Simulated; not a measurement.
# In4As4Ca2, r2SCAN: a self-consistent calculation at fixed positions

Program: an electronic-structure code (development build), plane waves with its own PAW datasets. The cell is strained, with displaced atoms. It was generated, and needn't be a real material.

## Input

Lengths are in Å, energies in eV and positions fractional. Keys for the starting density, mixing and convergence are left out.

```yaml
crystal:
  lattice:
    - [4.264676, 0.00965, -0.016482]
    - [-2.123981, 3.732603, 0.015598]
    - [-0.070433, 0.036299, 17.983172]
  atoms:
    - { symbol: In, position: [0.315807, 0.617921, 0.158915] }
    - { symbol: In, position: [0.598532, 0.3361, 0.653326] }
    - { symbol: In, position: [0.391843, 0.811444, 0.328481] }
    - { symbol: In, position: [0.703515, 0.398357, 0.826112] }
    - { symbol: As, position: [0.28515, 0.634845, 0.605062] }
    - { symbol: As, position: [0.674708, 0.352227, 0.101041] }
    - { symbol: As, position: [0.343878, 0.700155, 0.905627] }
    - { symbol: As, position: [0.668356, 0.352583, 0.393994] }
    - { symbol: Ca, position: [0.005048, 0.984419, 0.000427] }
    - { symbol: Ca, position: [0.923447, 0.963579, 0.485078] }
kpoints:
  mp_grid: { grid: [5, 5, 1], shift: [0.0, 0.5, 0.5] }
magnetization:
  spin_polarized: false
scf:
  occupations: { method: fermi_dirac }
  lower_state_search: "off"
hamiltonian:
  pseudopotentials: { kind: paw }
  xc: r2scan
basis:
  ecutwfc: 500
```

## Result

- Free energy: -45554.8436 eV per cell, -4555.4844 eV per atom (its zero depends on the PAW datasets)
- Energy extrapolated to zero smearing: -45554.8413 eV per cell
- Valence electrons: 132
- k-points at the start of the run: 13
- Spin: not polarised

Electrons near each atom are the smooth valence density's integral over a sphere (radii in Å: In 1.40, As 1.40, Ca 1.40). The spheres may overlap, only waves up to 11 Å⁻¹ are summed, and the values aren't ionic charges.

| Atom | Electrons |
|---|---|
| In 1 | 11.43 |
| In 2 | 11.48 |
| In 3 | 11.48 |
| In 4 | 11.30 |
| As 5 | 14.21 |
| As 6 | 14.21 |
| As 7 | 14.10 |
| As 8 | 14.29 |
| Ca 9 | 8.41 |
| Ca 10 | 8.39 |

Long-wave Fourier components of the smooth valence density, as its integral over the cell times exp(-iG·r), in electrons:

| h k l | d, Å | Re | Im |
|---|---|---|---|
| 0 0 1 | 17.983 | 0.39 | -1.66 |
| 0 0 2 | 8.991 | 11.7 | -1.01 |
| 0 0 3 | 5.994 | 3.87 | -1.10 |
| 0 0 4 | 4.496 | -47.8 | -0.43 |
| 0 1 0 | 3.737 | -27.2 | 4.60 |
| 1 0 0 | 3.711 | -27.8 | 2.24 |
| 1 -1 0 | 3.697 | -25.1 | -6.20 |
| 0 1 1 | 3.662 | -1.72 | -3.76 |
| 0 1 -1 | 3.656 | -3.38 | 8.85 |
| 1 0 -1 | 3.638 | 0.64 | -4.42 |
| 1 0 1 | 3.631 | 3.19 | -0.89 |
| 1 -1 -1 | 3.627 | -1.88 | -1.80 |
| 1 -1 1 | 3.615 | 2.49 | 4.32 |
| 0 0 5 | 3.596 | 2.50 | -0.17 |

This state isn't known to be the ground state.
